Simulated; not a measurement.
# Ag4Bi4Se8, a composed functional: a self-consistent calculation at fixed positions

Program: an electronic-structure code (development build), plane waves with its own PAW datasets. The cell is a slab in vacuum. It was generated, and needn't be a real material.

## Input

Lengths are in Å, energies in eV and positions fractional. Keys for the starting density, mixing and convergence are left out.

```yaml
crystal:
  lattice:
    - [4.177798, 0.0, 0.0]
    - [-1.802475, -6.867231, 0.0]
    - [0.0, 0.0, 26.144126]
  atoms:
    - { symbol: Ag, position: [0.767015, 0.018781, 0.0487] }
    - { symbol: Ag, position: [0.355003, 0.133953, 0.19726] }
    - { symbol: Ag, position: [0.804553, 0.197526, 0.311185] }
    - { symbol: Ag, position: [0.443175, 0.338793, 0.470369] }
    - { symbol: Bi, position: [0.111562, 0.515461, 0.127733] }
    - { symbol: Bi, position: [0.561913, 0.672791, 0.249247] }
    - { symbol: Bi, position: [0.192721, 0.782452, 0.394266] }
    - { symbol: Bi, position: [0.735519, 0.900203, 0.533934] }
    - { symbol: Se, position: [0.297038, 0.733796, 0.029273] }
    - { symbol: Se, position: [0.64821, 0.824774, 0.154845] }
    - { symbol: Se, position: [0.246809, 0.962544, 0.300996] }
    - { symbol: Se, position: [0.916675, 0.115453, 0.418895] }
    - { symbol: Se, position: [0.436933, 0.291258, 0.07513] }
    - { symbol: Se, position: [0.034768, 0.422539, 0.219173] }
    - { symbol: Se, position: [0.510246, 0.485835, 0.365878] }
    - { symbol: Se, position: [0.011114, 0.583793, 0.489386] }
kpoints:
  mp_grid: { grid: [5, 3, 1], shift: [0.5, 0.5, 0.0] }
magnetization:
  spin_polarized: false
scf:
  occupations: { method: gaussian, width: 0.1748 }
  lower_state_search: "off"
hamiltonian:
  pseudopotentials: { kind: paw }
  xc: { exchange: { slater: 0.59, rpbe: 0.41 }, correlation: pbe }
basis:
  ecutwfc: 420
```

## Result

- Free energy: -121767.4333 eV per cell, -7610.4646 eV per atom (its zero depends on the PAW datasets)
- Energy extrapolated to zero smearing: -121767.3836 eV per cell
- Valence electrons: 264
- k-points at the start of the run: 8
- Spin: not polarised

Electrons near each atom are the smooth valence density's integral over a sphere (radii in Å: Ag 1.40, Bi 1.40, Se 1.40). The spheres may overlap, only waves up to 11 Å⁻¹ are summed, and the values aren't ionic charges.

| Atom | Electrons |
|---|---|
| Ag 1 | 17.90 |
| Ag 2 | 17.81 |
| Ag 3 | 17.93 |
| Ag 4 | 17.91 |
| Bi 5 | 12.81 |
| Bi 6 | 12.76 |
| Bi 7 | 12.64 |
| Bi 8 | 12.56 |
| Se 9 | 14.76 |
| Se 10 | 14.91 |
| Se 11 | 14.99 |
| Se 12 | 14.77 |
| Se 13 | 14.82 |
| Se 14 | 15.19 |
| Se 15 | 14.80 |
| Se 16 | 14.85 |

Long-wave Fourier components of the smooth valence density, as its integral over the cell times exp(-iG·r), in electrons:

| h k l | d, Å | Re | Im |
|---|---|---|---|
| 0 0 1 | 26.144 | -20.8 | -151 |
| 0 0 2 | 13.072 | 19.2 | -7.26 |
| 0 0 3 | 8.715 | -17.1 | -38.4 |
| 0 1 0 | 6.867 | 5.78 | -6.87 |
| 0 1 1 | 6.642 | -3.27 | 5.07 |
| 0 1 -1 | 6.642 | 24.7 | 8.76 |
| 0 0 4 | 6.536 | 23.9 | -11.5 |
| 0 1 2 | 6.079 | 7.76 | 9.84 |
| 0 1 -2 | 6.079 | -11.7 | 13.0 |
| 0 1 3 | 5.394 | 17.6 | 7.24 |
| 0 1 -3 | 5.394 | 32.5 | -4.73 |
| 0 0 5 | 5.229 | -6.51 | -27.4 |
| 0 1 4 | 4.734 | 5.09 | -22.6 |
| 0 1 -4 | 4.734 | -5.36 | 28.4 |

This state isn't known to be the ground state.
